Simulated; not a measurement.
# Ni2Si2Nb2, PBE: a self-consistent calculation at fixed positions

Program: an electronic-structure code (development build), plane waves with its own PAW datasets. The cell is a known structure type with other elements put in, at an estimated volume. It was generated, and needn't be a real material.

## Input

Lengths are in Å, energies in eV and positions fractional. Keys for the starting density, mixing and convergence are left out.

```yaml
crystal:
  lattice:
    - [3.531524, 0.0, 0.0]
    - [1.765762, -7.267288, 0.0]
    - [0.0, 0.0, -3.366186]
  atoms:
    - { symbol: Ni, position: [0.293, 0.414, 0.75] }
    - { symbol: Ni, position: [0.707, 0.586, 0.25] }
    - { symbol: Si, position: [0.46, 0.08, 0.75] }
    - { symbol: Si, position: [0.54, 0.92, 0.25] }
    - { symbol: Nb, position: [0.099, 0.802, 0.75] }
    - { symbol: Nb, position: [0.901, 0.198, 0.25] }
kpoints:
  mp_grid: { grid: [5, 3, 5], shift: [0.5, 0.0, 0.5] }
magnetization:
  spin_polarized: false
scf:
  occupations: { method: cold, width: 0.126 }
  lower_state_search: "off"
hamiltonian:
  pseudopotentials: { kind: paw }
  xc: pbe
basis:
  ecutwfc: 420
```

## Result

- Free energy: -22055.7353 eV per cell, -3675.9559 eV per atom (its zero depends on the PAW datasets)
- Energy extrapolated to zero smearing: -22055.7363 eV per cell
- Valence electrons: 70
- k-points at the start of the run: 24
- Spin: not polarised

Electrons near each atom are the smooth valence density's integral over a sphere (radii in Å: Ni 1.38, Si 1.40, Nb 1.40). The spheres may overlap, only waves up to 11 Å⁻¹ are summed, and the values aren't ionic charges.

| Atom | Electrons |
|---|---|
| Ni 1 | 17.48 |
| Ni 2 | 17.48 |
| Si 3 | 4.59 |
| Si 4 | 4.59 |
| Nb 5 | 11.43 |
| Nb 6 | 11.43 |

Long-wave Fourier components of the smooth valence density, as its integral over the cell times exp(-iG·r), in electrons:

| h k l | d, Å | Re | Im |
|---|---|---|---|
| 0 1 0 | 7.267 | -16.2 | 0.00 |
| 0 2 0 | 3.634 | 2.86 | 0.00 |
| 1 0 0 | 3.432 | 1.92 | 0.00 |
| 1 1 0 | 3.432 | 1.92 | 0.00 |
| 0 1 1 | 3.054 | 2.22 | 0.00 |
| 0 1 -1 | 3.054 | -2.22 | 0.00 |
| 1 2 0 | 2.854 | 14.1 | 0.00 |
| 1 -1 0 | 2.854 | 14.1 | 0.00 |
| 0 2 1 | 2.469 | -27.1 | 0.00 |
| 0 2 -1 | 2.469 | 27.1 | 0.00 |
| 0 3 0 | 2.422 | -7.16 | 0.00 |
| 1 0 1 | 2.403 | 29.1 | 0.00 |
| 1 0 -1 | 2.403 | -29.1 | 0.00 |
| 1 1 1 | 2.403 | -29.1 | 0.00 |

This state isn't known to be the ground state.
